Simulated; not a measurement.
# Dy4Au4Mg4, r2SCAN: a self-consistent calculation at fixed positions

Program: an electronic-structure code (development build), plane waves with its own PAW datasets. The cell is a known structure type with other elements put in, at an estimated volume. It was generated, and needn't be a real material.

## Input

Lengths are in Å, energies in eV and positions fractional. Keys for the starting density, mixing and convergence are left out.

```yaml
crystal:
  lattice:
    - [7.487773, 0.0, 0.0]
    - [0.0, 4.493367, 0.0]
    - [0.0, 0.0, 8.104121]
  atoms:
    - { symbol: Dy, position: [0.01061, 0.25, 0.69129] }
    - { symbol: Dy, position: [0.48939, 0.75, 0.19129] }
    - { symbol: Dy, position: [0.51061, 0.25, 0.80871] }
    - { symbol: Dy, position: [0.98939, 0.75, 0.30871] }
    - { symbol: Au, position: [0.27654, 0.25, 0.39392] }
    - { symbol: Au, position: [0.22346, 0.75, 0.89392] }
    - { symbol: Au, position: [0.77654, 0.25, 0.10608] }
    - { symbol: Au, position: [0.72346, 0.75, 0.60608] }
    - { symbol: Mg, position: [0.15234, 0.25, 0.06949] }
    - { symbol: Mg, position: [0.34766, 0.75, 0.56949] }
    - { symbol: Mg, position: [0.65234, 0.25, 0.43051] }
    - { symbol: Mg, position: [0.84766, 0.75, 0.93051] }
kpoints:
  mp_grid: { grid: [3, 4, 3], shift: [0.0, 0.5, 0.5] }
magnetization:
  spin_polarized: false
scf:
  occupations: { method: cold, width: 0.2172 }
hamiltonian:
  pseudopotentials: { kind: paw }
  xc: r2scan
basis:
  ecutwfc: 500
```

## Result

- Free energy: -102821.1334 eV per cell, -8568.4278 eV per atom (its zero depends on the PAW datasets)
- Energy extrapolated to zero smearing: -102820.9575 eV per cell
- Valence electrons: 196
- k-points at the start of the run: 18 (the crystal's symmetry wasn't imposed)
- Spin: not polarised

Electrons near each atom are the smooth valence density's integral over a sphere (radii in Å: Dy 1.40, Au 1.40, Mg 1.40). The spheres may overlap, only waves up to 11 Å⁻¹ are summed, and the values aren't ionic charges.

| Atom | Electrons |
|---|---|
| Dy 1 | 17.78 |
| Dy 2 | 17.78 |
| Dy 3 | 17.78 |
| Dy 4 | 17.78 |
| Au 5 | 17.97 |
| Au 6 | 17.97 |
| Au 7 | 17.97 |
| Au 8 | 17.97 |
| Mg 9 | 9.10 |
| Mg 10 | 9.10 |
| Mg 11 | 9.10 |
| Mg 12 | 9.10 |

Long-wave Fourier components of the smooth valence density, as the integral over the cell of the density times exp(-iG·r), in electrons:

| h k l | d, Å | Re | Im |
|---|---|---|---|
| 1 0 1 | 5.500 | 2.54 | 0.00 |
| 1 0 -1 | 5.500 | 2.54 | 0.00 |
| 0 0 2 | 4.052 | -10.3 | 0.00 |
| 0 1 1 | 3.930 | 6.56 | 0.00 |
| 0 1 -1 | 3.930 | -6.56 | 0.00 |
| 2 0 0 | 3.744 | -5.66 | 0.00 |
| 1 0 2 | 3.564 | 29.8 | 0.00 |
| 1 0 -2 | 3.564 | -29.8 | 0.00 |
| 1 1 1 | 3.480 | 19.8 | 0.00 |
| 1 1 -1 | 3.480 | 19.8 | 0.00 |
| 1 -1 1 | 3.480 | -19.8 | 0.00 |
| 1 -1 -1 | 3.480 | -19.8 | 0.00 |
| 2 0 1 | 3.399 | 5.32 | 0.00 |
| 2 0 -1 | 3.399 | -5.32 | 0.00 |

This state isn't known to be the ground state. Spin polarisation was switched off, and a magnetic state may lie much lower.
